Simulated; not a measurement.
# Bi2NdIH4, r2SCAN: a self-consistent calculation at fixed positions

Program: an electronic-structure code (development build), plane waves with its own PAW datasets. The cell is a known structure type with other elements put in, at an estimated volume. It was generated, and needn't be a real material.

## Input

Lengths are in Å, energies in eV and positions fractional. Keys for the starting density, mixing and convergence are left out.

```yaml
crystal:
  lattice:
    - [3.922643, 0.0, 0.0]
    - [0.0, 3.922643, 0.0]
    - [0.0, 0.0, 9.521295]
  atoms:
    - { symbol: Bi, position: [0.5, 0.5, 0.7374] }
    - { symbol: Bi, position: [0.5, 0.5, 0.2626] }
    - { symbol: Nd, position: [0.0, 0.0, 0.0] }
    - { symbol: I, position: [0.0, 0.0, 0.5] }
    - { symbol: H, position: [0.5, 0.0, 0.852] }
    - { symbol: H, position: [0.0, 0.5, 0.852] }
    - { symbol: H, position: [0.5, 0.0, 0.148] }
    - { symbol: H, position: [0.0, 0.5, 0.148] }
kpoints:
  mp_grid: { grid: [5, 5, 2], shift: [0.0, 0.0, 0.0] }
magnetization:
  spin_polarized: false
scf:
  occupations: { method: gaussian, width: 0.0338 }
  lower_state_search: standard
hamiltonian:
  pseudopotentials: { kind: paw }
  xc: r2scan
basis:
  ecutwfc: 500
```

## Result

- Free energy: -39756.3971 eV per cell, -4969.5496 eV per atom (its zero depends on the PAW datasets)
- Energy extrapolated to zero smearing: -39756.3917 eV per cell
- Valence electrons: 65
- k-points at the start of the run: 12
- Spin: not polarised

Electrons near each atom are the smooth valence density's integral over a sphere (radii in Å: Bi 1.40, Nd 1.40, I 1.40, H 0.66). The spheres may overlap, only waves up to 11 Å⁻¹ are summed, and the values aren't ionic charges.

| Atom | Electrons |
|---|---|
| Bi 1 | 12.72 |
| Bi 2 | 12.72 |
| Nd 3 | 11.53 |
| I 4 | 15.11 |
| H 5 | 0.64 |
| H 6 | 0.64 |
| H 7 | 0.64 |
| H 8 | 0.64 |

Long-wave Fourier components of the smooth valence density, as its integral over the cell times exp(-iG·r), in electrons:

| h k l | d, Å | Re | Im |
|---|---|---|---|
| 0 0 1 | 9.521 | -3.16 | 0.00 |
| 0 0 2 | 4.761 | 0.47 | 0.00 |
| 0 1 0 | 3.923 | 0.89 | 0.00 |
| 1 0 0 | 3.923 | 0.89 | 0.00 |
| 0 1 1 | 3.627 | -2.25 | 0.00 |
| 0 1 -1 | 3.627 | -2.25 | 0.00 |
| 1 0 1 | 3.627 | -2.25 | 0.00 |
| 1 0 -1 | 3.627 | -2.25 | 0.00 |
| 0 0 3 | 3.174 | -2.43 | 0.00 |
| 0 1 2 | 3.027 | 32.6 | 0.00 |
| 0 1 -2 | 3.027 | 32.6 | 0.00 |
| 1 0 2 | 3.027 | 32.6 | 0.00 |
| 1 0 -2 | 3.027 | 32.6 | 0.00 |
| 1 1 0 | 2.774 | 27.0 | 0.00 |

This state isn't known to be the ground state.
